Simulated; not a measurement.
# SeGe, r2SCAN: a self-consistent calculation at fixed positions

Program: an electronic-structure code (development build), plane waves with its own PAW datasets. The system is an isolated atom, molecule or cluster in a periodic box.

## Input

Lengths are in Å, energies in eV and positions fractional. Keys for the starting density, mixing and convergence are left out.

```yaml
crystal:
  lattice:
    - [12.815969, 0.0, 0.0]
    - [0.0, 13.719906, 0.0]
    - [0.0, 0.0, 11.533848]
  atoms:
    - { symbol: Se, position: [0.285027, 0.491449, 0.088411] }
    - { symbol: Ge, position: [0.201905, 0.687371, 0.107457] }
kpoints:
  mp_grid: { grid: [1, 1, 1], shift: [0.0, 0.0, 0.0] }
magnetization:
  spin_polarized: false
scf:
  occupations: { method: fermi_dirac }
  lower_state_search: "off"
hamiltonian:
  pseudopotentials: { kind: paw }
  xc: r2scan
basis:
  ecutwfc: 500
```

## Result

- Free energy: -9777.1477 eV per cell, -4888.5738 eV per atom (its zero depends on the PAW datasets)
- Energy extrapolated to zero smearing: -9777.1441 eV per cell
- Valence electrons: 30
- k-points at the start of the run: 1
- Spin: not polarised

Electrons near each atom are the smooth valence density's integral over a sphere (radii in Å: Se 1.40, Ge 1.40). The spheres may overlap, only waves up to 11 Å⁻¹ are summed, and the values aren't ionic charges.

| Atom | Electrons |
|---|---|
| Se 1 | 14.60 |
| Ge 2 | 12.21 |

Long-wave Fourier components of the smooth valence density, as its integral over the cell times exp(-iG·r), in electrons:

| h k l | d, Å | Re | Im |
|---|---|---|---|
| 0 1 0 | 13.720 | -21.1 | 11.5 |
| 1 0 0 | 12.816 | 0.51 | -28.2 |
| 0 0 1 | 11.534 | 23.7 | -16.6 |
| 1 1 0 | 9.366 | 12.6 | 23.6 |
| 1 -1 0 | 9.366 | -8.84 | 16.2 |
| 0 1 1 | 8.829 | -9.90 | 19.9 |
| 0 1 -1 | 8.829 | -24.0 | -2.55 |
| 1 0 1 | 8.573 | -15.4 | -23.0 |
| 1 0 -1 | 8.573 | 15.8 | -21.7 |
| 1 1 1 | 7.271 | 22.6 | 11.5 |
| 1 1 -1 | 7.271 | -3.15 | 26.3 |
| 1 -1 1 | 7.271 | 1.92 | 19.0 |
| 1 -1 -1 | 7.271 | -14.8 | 7.46 |
| 0 2 0 | 6.860 | 6.04 | -7.41 |

This state isn't known to be the ground state.
